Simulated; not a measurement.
# NbKC3, a composed functional: a self-consistent calculation at fixed positions

Program: an electronic-structure code (development build), plane waves with its own PAW datasets. The cell is a known structure type with other elements put in, at an estimated volume. It was generated, and needn't be a real material.

## Input

Lengths are in Å, energies in eV and positions fractional. Keys for the starting density, mixing and convergence are left out.

```yaml
crystal:
  lattice:
    - [-2.83582164, 0.0, 2.84727036]
    - [0.0, -3.95332502, 0.0]
    - [2.83582164, 0.0, 2.84727036]
  atoms:
    - { symbol: Nb, position: [0.0, 0.0, 0.0] }
    - { symbol: K, position: [0.517, 0.5, 0.517] }
    - { symbol: C, position: [0.021, 0.5, 0.021] }
    - { symbol: C, position: [0.031, 0.0, 0.539] }
    - { symbol: C, position: [0.539, 0.0, 0.031] }
kpoints:
  mp_grid: { grid: [5, 5, 5], shift: [0.5, 0.5, 0.5] }
magnetization:
  spin_polarized: false
scf:
  occupations: { method: fermi_dirac }
  lower_state_search: "off"
hamiltonian:
  pseudopotentials: { kind: paw }
  xc: { exchange: { rpbe: 0.4, slater: 0.6 }, correlation: lda }
basis:
  ecutwfc: 420
```

## Result

- Free energy: -6766.7008 eV per cell, -1353.3402 eV per atom (its zero depends on the PAW datasets)
- Energy extrapolated to zero smearing: -6766.6168 eV per cell
- Valence electrons: 34
- k-points at the start of the run: 27
- Spin: not polarised

Electrons near each atom are the smooth valence density's integral over a sphere (radii in Å: Nb 1.40, K 1.40, C 1.06). The spheres may overlap, only waves up to 11 Å⁻¹ are summed, and the values aren't ionic charges.

| Atom | Electrons |
|---|---|
| Nb 1 | 12.84 |
| K 2 | 8.06 |
| C 3 | 3.68 |
| C 4 | 3.71 |
| C 5 | 3.71 |

Long-wave Fourier components of the smooth valence density, as its integral over the cell times exp(-iG·r), in electrons:

| h k l | d, Å | Re | Im |
|---|---|---|---|
| 0 0 1 | 4.019 | 5.52 | 0.47 |
| 1 0 0 | 4.019 | 5.52 | 0.47 |
| 0 1 0 | 3.953 | 5.43 | 0.00 |
| 1 0 1 | 2.847 | 9.35 | 0.34 |
| 1 0 -1 | 2.836 | 9.07 | 0.00 |
| 0 1 1 | 2.818 | 9.04 | -0.08 |
| 0 1 -1 | 2.818 | 9.04 | 0.08 |
| 1 1 0 | 2.818 | 9.04 | -0.08 |
| 1 -1 0 | 2.818 | 9.04 | -0.08 |
| 1 1 1 | 2.310 | -3.20 | 2.62 |
| 1 -1 1 | 2.310 | -3.20 | 2.62 |
| 1 1 -1 | 2.304 | -3.64 | 0.00 |
| 1 -1 -1 | 2.304 | -3.64 | 0.00 |
| 0 0 2 | 2.009 | 9.94 | -2.04 |

This state isn't known to be the ground state.
